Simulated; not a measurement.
# EuP2Mn2, r2SCAN: a self-consistent calculation at fixed positions

Program: an electronic-structure code (development build), plane waves with its own PAW datasets. The cell is strained, with displaced atoms. It was generated, and needn't be a real material.

## Input

Lengths are in Å, energies in eV and positions fractional. Keys for the starting density, mixing and convergence are left out.

```yaml
crystal:
  lattice:
    - [1.982809, 3.545149, 0.055893]
    - [-1.996775, 3.553212, -0.000545]
    - [0.09582, 0.054254, 6.836786]
  atoms:
    - { symbol: Eu, position: [0.003075, 0.998778, 0.999529] }
    - { symbol: P, position: [0.336815, 0.320932, 0.268455] }
    - { symbol: P, position: [0.6804, 0.668068, 0.734642] }
    - { symbol: Mn, position: [0.33381, 0.329791, 0.621018] }
    - { symbol: Mn, position: [0.671074, 0.673013, 0.367241] }
kpoints:
  mp_grid: { grid: [5, 5, 3], shift: [0.0, 0.5, 0.0] }
magnetization:
  spin_polarized: true
scf:
  occupations: { method: fermi_dirac }
hamiltonian:
  pseudopotentials: { kind: paw }
  xc: r2scan
basis:
  ecutwfc: 500
```

## Result

- Free energy: -18111.5210 eV per cell, -3622.3042 eV per atom (its zero depends on the PAW datasets)
- Energy extrapolated to zero smearing: -18111.4760 eV per cell
- Valence electrons: 57
- k-points at the start of the run: 38
- Spin: collinear
- Total spin moment of the cell: about 6.9 μB

Electrons near each atom are the smooth valence density's integral over a sphere (radii in Å: Eu 1.40, P 1.39, Mn 1.40). The spheres may overlap, only waves up to 11 Å⁻¹ are summed, and the values aren't ionic charges. The spin moments are the program's own, from other spheres that don't overlap.

| Atom | Electrons | Spin moment, μB |
|---|---|---|
| Eu 1 | 14.85 | 6.67 |
| P 2 | 4.86 | -0.02 |
| P 3 | 4.80 | -0.03 |
| Mn 4 | 14.33 | 3.75 |
| Mn 5 | 14.34 | -3.73 |

Long-wave Fourier components of the smooth valence density, as its integral over the cell times exp(-iG·r), in electrons:

| h k l | d, Å | Re | Im |
|---|---|---|---|
| 0 0 1 | 6.834 | -5.25 | -0.67 |
| 1 1 0 | 3.549 | -3.94 | 0.21 |
| 0 1 0 | 3.477 | -1.90 | 0.11 |
| 1 0 0 | 3.464 | -2.32 | 0.10 |
| 0 0 2 | 3.417 | 5.66 | 0.11 |
| 1 1 1 | 3.170 | 8.98 | -0.27 |
| 1 0 1 | 3.131 | 27.2 | 0.51 |
| 1 1 -1 | 3.129 | 27.7 | -1.40 |
| 0 1 -1 | 3.120 | 7.43 | 0.52 |
| 0 1 1 | 3.078 | 26.8 | 0.60 |
| 1 0 -1 | 3.050 | 7.47 | -0.06 |
| 1 1 2 | 2.481 | 24.4 | 0.69 |
| 1 0 2 | 2.473 | -6.18 | -1.13 |
| 0 1 -2 | 2.458 | 24.5 | -1.29 |

This state isn't known to be the ground state.
